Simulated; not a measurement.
# Sn2H8Ir4Sr2, a composed functional: a self-consistent calculation at fixed positions

Program: an electronic-structure code (development build), plane waves with its own PAW datasets. The cell is a stack of two films. It was generated, and needn't be a real material.

## Input

Lengths are in Å, energies in eV and positions fractional. Keys for the starting density, mixing and convergence are left out.

```yaml
crystal:
  lattice:
    - [5.165758, -0.049555, 0.219678]
    - [-2.62827, 4.84464, -0.062699]
    - [0.535055, 0.125351, 12.274969]
  atoms:
    - { symbol: Sn, position: [0.5793, 0.141525, 0.488778] }
    - { symbol: Sn, position: [0.49968, 0.661162, 0.208341] }
    - { symbol: H, position: [0.653968, 0.828327, 0.522183] }
    - { symbol: H, position: [0.977413, 0.440137, 0.462203] }
    - { symbol: H, position: [0.427054, 0.957978, 0.184223] }
    - { symbol: H, position: [0.141472, 0.35807, 0.241239] }
    - { symbol: H, position: [0.344974, 0.05239, 0.387923] }
    - { symbol: H, position: [0.939523, 0.284833, 0.030653] }
    - { symbol: H, position: [0.754117, 0.756505, 0.309375] }
    - { symbol: H, position: [0.676942, 0.567632, 0.114637] }
    - { symbol: Ir, position: [0.392102, 0.655089, 0.701137] }
    - { symbol: Ir, position: [0.559967, 0.486151, 0.911319] }
    - { symbol: Ir, position: [0.058057, 0.490064, 0.911701] }
    - { symbol: Ir, position: [0.556304, 0.980096, 0.909367] }
    - { symbol: Sr, position: [0.059797, 0.99251, 0.753697] }
    - { symbol: Sr, position: [0.716773, 0.327517, 0.657029] }
kpoints:
  mp_grid: { grid: [4, 4, 2], shift: [0.5, 0.5, 0.5] }
magnetization:
  spin_polarized: false
scf:
  occupations: { method: gaussian, width: 0.1194 }
  lower_state_search: "off"
hamiltonian:
  pseudopotentials: { kind: paw }
  xc: { exchange: { rpw86: 0.38, slater: 0.62 }, correlation: pbe }
basis:
  ecutwfc: 420
```

## Result

- Free energy: -65847.2242 eV per cell, -4115.4515 eV per atom (its zero depends on the PAW datasets)
- Energy extrapolated to zero smearing: -65847.1846 eV per cell
- Valence electrons: 124
- k-points at the start of the run: 16
- Spin: not polarised

Electrons near each atom are the smooth valence density's integral over a sphere (radii in Å: Sn 1.40, H 0.66, Ir 1.40, Sr 1.40). The spheres may overlap, only waves up to 11 Å⁻¹ are summed, and the values aren't ionic charges.

| Atom | Electrons |
|---|---|
| Sn 1 | 12.61 |
| Sn 2 | 12.49 |
| H 3 | 0.52 |
| H 4 | 0.55 |
| H 5 | 0.55 |
| H 6 | 0.59 |
| H 7 | 0.63 |
| H 8 | 0.57 |
| H 9 | 0.61 |
| H 10 | 0.66 |
| Ir 11 | 15.70 |
| Ir 12 | 15.73 |
| Ir 13 | 15.88 |
| Ir 14 | 15.68 |
| Sr 15 | 8.14 |
| Sr 16 | 8.45 |

Long-wave Fourier components of the smooth valence density, as its integral over the cell times exp(-iG·r), in electrons:

| h k l | d, Å | Re | Im |
|---|---|---|---|
| 0 0 1 | 12.239 | 21.0 | 40.8 |
| 0 0 2 | 6.120 | -1.90 | 19.8 |
| 0 1 0 | 4.818 | -16.6 | 5.96 |
| 1 -1 0 | 4.581 | -16.6 | 17.7 |
| 0 1 1 | 4.516 | -13.3 | 4.51 |
| 1 0 0 | 4.505 | -37.7 | 6.42 |
| 0 1 -1 | 4.451 | -18.4 | 14.1 |
| 1 -1 1 | 4.388 | 3.49 | -1.17 |
| 1 0 1 | 4.349 | 3.00 | -2.39 |
| 1 -1 -1 | 4.200 | 5.41 | 19.2 |
| 1 0 -1 | 4.115 | -1.84 | -1.53 |
| 0 0 3 | 4.080 | -6.36 | 29.0 |
| 0 1 2 | 3.825 | 11.7 | -21.4 |
| 1 -1 2 | 3.791 | -17.3 | -22.5 |

This state isn't known to be the ground state.
